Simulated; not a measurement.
# Fe6As6Mn6, PBE: a self-consistent calculation at fixed positions

Program: an electronic-structure code (development build), plane waves with its own PAW datasets. The cell is strained, with displaced atoms. It was generated, and needn't be a real material.

## Input

Lengths are in Å, energies in eV and positions fractional. Keys for the starting density, mixing and convergence are left out.

```yaml
crystal:
  lattice:
    - [6.208477, 0.020606, -0.01231]
    - [-3.093359, 5.317271, 3.387638]
    - [-0.013931, -0.035223, 6.816874]
  atoms:
    - { symbol: Fe, position: [0.245556, 0.01023, 0.004519] }
    - { symbol: Fe, position: [0.229648, 0.96289, 0.496617] }
    - { symbol: Fe, position: [0.708711, 0.756836, 0.12711] }
    - { symbol: Fe, position: [0.717125, 0.731867, 0.65127] }
    - { symbol: Fe, position: [0.963711, 0.235889, 0.391577] }
    - { symbol: Fe, position: [0.973795, 0.243002, 0.858238] }
    - { symbol: As, position: [0.340379, 0.697429, 0.144806] }
    - { symbol: As, position: [0.263513, 0.61854, 0.671894] }
    - { symbol: As, position: [0.63831, 0.278296, 0.354365] }
    - { symbol: As, position: [0.6239, 0.290913, 0.811933] }
    - { symbol: As, position: [0.933295, 0.996702, 0.226121] }
    - { symbol: As, position: [0.946692, 0.989935, 0.757578] }
    - { symbol: Mn, position: [0.581678, 0.0303, 0.249959] }
    - { symbol: Mn, position: [0.550733, 0.964327, 0.756959] }
    - { symbol: Mn, position: [0.359238, 0.423929, 0.091659] }
    - { symbol: Mn, position: [0.416014, 0.42877, 0.50144] }
    - { symbol: Mn, position: [0.993298, 0.516812, 0.482229] }
    - { symbol: Mn, position: [0.011181, 0.557382, 0.969197] }
kpoints:
  mp_grid: { grid: [4, 4, 3], shift: [0.0, 0.5, 0.5] }
magnetization:
  spin_polarized: false
scf:
  occupations: { method: fermi_dirac }
  lower_state_search: "off"
hamiltonian:
  pseudopotentials: { kind: paw }
  xc: pbe
basis:
  ecutwfc: 420
```

## Result

- Free energy: -79405.7304 eV per cell, -4411.4295 eV per atom (its zero depends on the PAW datasets)
- Energy extrapolated to zero smearing: -79405.1495 eV per cell
- Valence electrons: 276
- k-points at the start of the run: 24
- Spin: not polarised

Electrons near each atom are the smooth valence density's integral over a sphere (radii in Å: Fe 1.40, As 1.40, Mn 1.40). The spheres may overlap, only waves up to 11 Å⁻¹ are summed, and the values aren't ionic charges.

| Atom | Electrons |
|---|---|
| Fe 1 | 16.20 |
| Fe 2 | 16.05 |
| Fe 3 | 16.71 |
| Fe 4 | 15.97 |
| Fe 5 | 16.59 |
| Fe 6 | 16.94 |
| As 7 | 15.15 |
| As 8 | 15.03 |
| As 9 | 15.01 |
| As 10 | 14.72 |
| As 11 | 15.01 |
| As 12 | 15.03 |
| Mn 13 | 15.15 |
| Mn 14 | 15.06 |
| Mn 15 | 14.79 |
| Mn 16 | 14.67 |
| Mn 17 | 15.02 |
| Mn 18 | 14.64 |

Long-wave Fourier components of the smooth valence density, as its integral over the cell times exp(-iG·r), in electrons:

| h k l | d, Å | Re | Im |
|---|---|---|---|
| 0 0 1 | 5.774 | -0.72 | -0.16 |
| 0 1 1 | 5.721 | 3.67 | 6.37 |
| 1 0 0 | 5.384 | 4.53 | 2.99 |
| 1 -1 0 | 5.353 | -6.68 | 24.8 |
| 0 1 0 | 5.345 | 12.3 | -6.12 |
| 1 -1 -1 | 4.599 | 2.44 | 9.63 |
| 1 0 1 | 4.581 | -2.07 | 4.82 |
| 1 0 -1 | 3.507 | 1.12 | -13.0 |
| 1 -1 1 | 3.482 | 7.03 | 1.83 |
| 1 1 1 | 3.475 | -4.02 | -6.19 |
| 1 -2 -1 | 3.466 | 12.1 | -3.65 |
| 0 1 2 | 3.408 | 29.4 | 8.13 |
| 0 1 -1 | 3.171 | 12.3 | 11.1 |
| 0 2 1 | 3.145 | -2.31 | -8.24 |

This state isn't known to be the ground state.
